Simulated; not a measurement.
# PdSn2, PBE: a self-consistent calculation at fixed positions

Program: an electronic-structure code (development build), plane waves with its own PAW datasets. The cell is a known structure type with other elements put in, at an estimated volume. It was generated, and needn't be a real material.

## Input

Lengths are in Å, energies in eV and positions fractional. Keys for the starting density, mixing and convergence are left out.

```yaml
crystal:
  lattice:
    - [2.11472, 3.662802, 0.0]
    - [-2.11472, 3.662802, 0.0]
    - [0.0, 0.0, 5.042234]
  atoms:
    - { symbol: Pd, position: [0.0, 0.0, 0.5] }
    - { symbol: Sn, position: [0.6667, 0.6666, 0.89694] }
    - { symbol: Sn, position: [0.3333, 0.3334, 0.10306] }
kpoints:
  mp_grid: { grid: [5, 5, 4], shift: [0.0, 0.0, 0.5] }
magnetization:
  spin_polarized: false
scf:
  occupations: { method: fermi_dirac }
  lower_state_search: "off"
hamiltonian:
  pseudopotentials: { kind: paw }
  xc: pbe
basis:
  ecutwfc: 420
```

## Result

- Free energy: -19019.9142 eV per cell, -6339.9714 eV per atom (its zero depends on the PAW datasets)
- Energy extrapolated to zero smearing: -19019.8862 eV per cell
- Valence electrons: 46
- k-points at the start of the run: 30
- Spin: not polarised

Electrons near each atom are the smooth valence density's integral over a sphere (radii in Å: Pd 1.40, Sn 1.40). The spheres may overlap, only waves up to 11 Å⁻¹ are summed, and the values aren't ionic charges.

| Atom | Electrons |
|---|---|
| Pd 1 | 16.99 |
| Sn 2 | 12.37 |
| Sn 3 | 12.37 |

Long-wave Fourier components of the smooth valence density, as its integral over the cell times exp(-iG·r), in electrons:

| h k l | d, Å | Re | Im |
|---|---|---|---|
| 0 0 1 | 5.042 | 2.53 | 0.00 |
| 0 1 0 | 3.663 | 3.88 | 0.00 |
| 1 1 0 | 3.663 | 3.88 | 0.00 |
| 1 0 0 | 3.663 | 3.88 | 0.00 |
| 0 1 1 | 2.963 | -26.3 | 0.00 |
| 0 1 -1 | 2.963 | -9.61 | 0.00 |
| 1 1 1 | 2.963 | -9.60 | 0.00 |
| 1 1 -1 | 2.963 | -26.3 | 0.00 |
| 1 0 1 | 2.963 | -26.3 | 0.00 |
| 1 0 -1 | 2.963 | -9.60 | 0.00 |
| 0 0 2 | 2.521 | 13.9 | 0.00 |
| 1 2 0 | 2.115 | 19.2 | 0.00 |
| 1 -1 0 | 2.115 | 19.2 | 0.00 |
| 2 1 0 | 2.115 | 19.2 | 0.00 |

This state isn't known to be the ground state.
